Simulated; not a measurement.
# K4OBr2, PBE: a self-consistent calculation at fixed positions

Program: an electronic-structure code (development build), plane waves with its own PAW datasets. The cell is strained, with displaced atoms. It was generated, and needn't be a real material.

## Input

Lengths are in Å, energies in eV and positions fractional. Keys for the starting density, mixing and convergence are left out.

```yaml
crystal:
  lattice:
    - [0.085999, 5.151134, 0.016029]
    - [5.130387, 0.085999, 0.023472]
    - [2.570494, 2.592821, -8.389811]
  atoms:
    - { symbol: K, position: [0.521978, 0.008195, 0.993151] }
    - { symbol: K, position: [0.018225, 0.522297, 0.992728] }
    - { symbol: K, position: [0.143778, 0.134906, 0.705962] }
    - { symbol: K, position: [0.830117, 0.853019, 0.301057] }
    - { symbol: O, position: [0.999309, 0.030786, 0.995517] }
    - { symbol: Br, position: [0.332054, 0.307167, 0.304188] }
    - { symbol: Br, position: [0.643246, 0.622314, 0.7186] }
kpoints:
  mp_grid: { grid: [4, 4, 2], shift: [0.0, 0.5, 0.5] }
magnetization:
  spin_polarized: false
scf:
  occupations: { method: fermi_dirac }
  lower_state_search: "off"
hamiltonian:
  pseudopotentials: { kind: paw }
  xc: pbe
basis:
  ecutwfc: 420
```

## Result

- Free energy: -12292.5426 eV per cell, -1756.0775 eV per atom (its zero depends on the PAW datasets)
- Energy extrapolated to zero smearing: -12292.5425 eV per cell
- Valence electrons: 56
- k-points at the start of the run: 16
- Spin: not polarised

Electrons near each atom are the smooth valence density's integral over a sphere (radii in Å: K 1.40, O 0.95, Br 1.40). The spheres may overlap, only waves up to 11 Å⁻¹ are summed, and the values aren't ionic charges.

| Atom | Electrons |
|---|---|
| K 1 | 7.91 |
| K 2 | 7.91 |
| K 3 | 7.88 |
| K 4 | 7.84 |
| O 5 | 5.59 |
| Br 6 | 6.07 |
| Br 7 | 6.08 |

Long-wave Fourier components of the smooth valence density, as its integral over the cell times exp(-iG·r), in electrons:

| h k l | d, Å | Re | Im |
|---|---|---|---|
| 0 0 1 | 8.409 | 14.2 | 1.24 |
| 1 0 0 | 4.932 | 7.72 | 0.33 |
| 0 1 0 | 4.917 | 9.02 | -1.47 |
| 1 0 1 | 4.915 | 7.85 | 0.85 |
| 0 1 1 | 4.893 | 6.68 | -1.28 |
| 0 0 2 | 4.205 | 0.10 | 3.06 |
| 1 0 -1 | 3.804 | 1.68 | -0.04 |
| 0 1 -1 | 3.801 | 1.75 | 0.99 |
| 1 0 2 | 3.781 | 1.69 | -0.44 |
| 0 1 2 | 3.767 | 1.17 | 0.41 |
| 1 1 1 | 3.696 | 13.2 | 4.21 |
| 1 -1 0 | 3.574 | 12.7 | 0.77 |
| 1 1 0 | 3.397 | -11.9 | 0.30 |
| 1 1 2 | 3.370 | -10.3 | 0.41 |

This state isn't known to be the ground state.
